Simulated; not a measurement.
# Co2Pt4Cr2, r2SCAN: a self-consistent calculation at fixed positions

Program: an electronic-structure code (development build), plane waves with its own PAW datasets. The cell is strained, with displaced atoms. It was generated, and needn't be a real material.

## Input

Lengths are in Å, energies in eV and positions fractional. Keys for the starting density, mixing and convergence are left out.

```yaml
crystal:
  lattice:
    - [3.828291, -0.062653, -0.02981]
    - [-0.062653, 3.94575, -0.049254]
    - [-0.05848, -0.096624, 7.264966]
  atoms:
    - { symbol: Co, position: [0.505032, 0.477377, 0.033684] }
    - { symbol: Co, position: [0.493208, 0.553771, 0.484828] }
    - { symbol: Pt, position: [0.965077, 0.4698, 0.196107] }
    - { symbol: Pt, position: [0.013982, 0.568144, 0.743064] }
    - { symbol: Pt, position: [0.558339, 0.057982, 0.261236] }
    - { symbol: Pt, position: [0.535511, 0.050533, 0.72333] }
    - { symbol: Cr, position: [0.01202, 0.931112, 0.022003] }
    - { symbol: Cr, position: [0.988564, 0.034805, 0.517489] }
kpoints:
  mp_grid: { grid: [5, 5, 3], shift: [0.0, 0.5, 0.0] }
magnetization:
  spin_polarized: false
scf:
  occupations: { method: fermi_dirac }
  lower_state_search: "off"
hamiltonian:
  pseudopotentials: { kind: paw }
  xc: r2scan
basis:
  ecutwfc: 500
```

## Result

- Free energy: -67170.7965 eV per cell, -8396.3496 eV per atom (its zero depends on the PAW datasets)
- Energy extrapolated to zero smearing: -67170.5802 eV per cell
- Valence electrons: 134
- k-points at the start of the run: 38
- Spin: not polarised

Electrons near each atom are the smooth valence density's integral over a sphere (radii in Å: Co 1.39, Pt 1.40, Cr 1.40). The spheres may overlap, only waves up to 11 Å⁻¹ are summed, and the values aren't ionic charges.

| Atom | Electrons |
|---|---|
| Co 1 | 17.45 |
| Co 2 | 16.79 |
| Pt 3 | 17.80 |
| Pt 4 | 17.20 |
| Pt 5 | 17.55 |
| Pt 6 | 17.24 |
| Cr 7 | 13.88 |
| Cr 8 | 13.75 |

Long-wave Fourier components of the smooth valence density, as its integral over the cell times exp(-iG·r), in electrons:

| h k l | d, Å | Re | Im |
|---|---|---|---|
| 0 0 1 | 7.263 | 0.50 | -4.50 |
| 0 1 0 | 3.943 | -6.94 | -0.92 |
| 1 0 0 | 3.826 | -5.78 | 9.08 |
| 0 0 2 | 3.631 | -0.46 | -19.6 |
| 0 1 -1 | 3.504 | -0.40 | -3.98 |
| 0 1 1 | 3.428 | -14.2 | 4.14 |
| 1 0 -1 | 3.409 | 1.30 | -4.69 |
| 1 0 1 | 3.363 | 11.3 | 4.00 |
| 1 -1 0 | 2.792 | -0.29 | -3.98 |
| 0 1 -2 | 2.707 | -5.27 | 4.04 |
| 1 1 0 | 2.702 | 6.86 | 12.2 |
| 1 0 -2 | 2.656 | -6.53 | 0.13 |
| 0 1 2 | 2.637 | -9.55 | 11.2 |
| 1 0 2 | 2.613 | -3.27 | -12.6 |

This state isn't known to be the ground state.
